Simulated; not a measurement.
# Pr2Ag2, a composed functional: a self-consistent calculation at fixed positions

Program: an electronic-structure code (development build), plane waves with its own PAW datasets. The cell matches entry 1509511 of the Crystallography Open Database, at 0.972 times its volume per atom.

## Input

Lengths are in Å, energies in eV and positions fractional. Keys for the starting density, mixing and convergence are left out.

```yaml
crystal:
  lattice:
    - [3.74406071, 0.0, 0.0]
    - [0.0, 7.48812143, 0.0]
    - [0.0, 0.0, 3.74406071]
  symmetry: { detect: false, time_reversal: true }
  atoms:
    - { symbol: Pr, position: [0.5, 0.25, 0.5], spin: 2.0 }
    - { symbol: Pr, position: [0.5, 0.75, 0.5], spin: 2.0 }
    - { symbol: Ag, position: [0.0, 0.0, 0.0] }
    - { symbol: Ag, position: [0.0, 0.5, 0.0] }
kpoints:
  mp_grid: { grid: [5, 3, 5], shift: [0.0, 0.5, 0.0] }
magnetization:
  spin_polarized: true
scf:
  occupations: { method: fermi_dirac, width: 0.1227 }
  lower_state_search: standard
hamiltonian:
  pseudopotentials: { kind: paw }
  xc:
    exchange: { pbe: { weight: 1.0, kappa: 1.088, mu: 0.1825 } }
    correlation: { pbesol: 1.0 }
basis:
  ecutwfc: 420
```

## Result

- Free energy: -28968.0378 eV per cell, -7242.0095 eV per atom (its zero depends on the PAW datasets)
- Energy extrapolated to zero smearing: -28967.7126 eV per cell
- Valence electrons: 64
- k-points at the start of the run: 38
- Spin: collinear
- Total spin moment of the cell: about 5.1 μB

Electrons near each atom are the smooth valence density's integral over a sphere (radii in Å: Pr 1.40, Ag 1.40). The spheres may overlap, only waves up to 11 Å⁻¹ are summed, and the values aren't ionic charges. The spin moments are the program's own, from other spheres that don't overlap.

| Atom | Electrons | Spin moment, μB |
|---|---|---|
| Pr 1 | 10.43 | 2.32 |
| Pr 2 | 10.43 | 2.32 |
| Ag 3 | 18.11 | 0.03 |
| Ag 4 | 18.11 | 0.03 |

Long-wave Fourier components of the smooth valence density, as its integral over the cell times exp(-iG·r), in electrons:

| h k l | d, Å | Re | Im |
|---|---|---|---|
| 0 2 0 | 3.744 | 14.4 | 0.00 |
| 0 0 1 | 3.744 | 14.4 | 0.00 |
| 1 0 0 | 3.744 | 14.4 | 0.00 |
| 0 2 1 | 2.647 | 32.1 | 0.00 |
| 0 2 -1 | 2.647 | 32.1 | 0.00 |
| 1 2 0 | 2.647 | 32.1 | 0.00 |
| 1 -2 0 | 2.647 | 32.1 | 0.00 |
| 1 0 1 | 2.647 | 32.1 | 0.00 |
| 1 0 -1 | 2.647 | 32.1 | 0.00 |
| 1 2 1 | 2.162 | 12.0 | 0.00 |
| 1 2 -1 | 2.162 | 11.9 | 0.00 |
| 1 -2 1 | 2.162 | 11.9 | 0.00 |
| 1 -2 -1 | 2.162 | 12.0 | 0.00 |
| 0 4 0 | 1.872 | 19.1 | 0.00 |

This state isn't known to be the ground state. An open f shell has many self-consistent states, and a run often ends in a higher one.
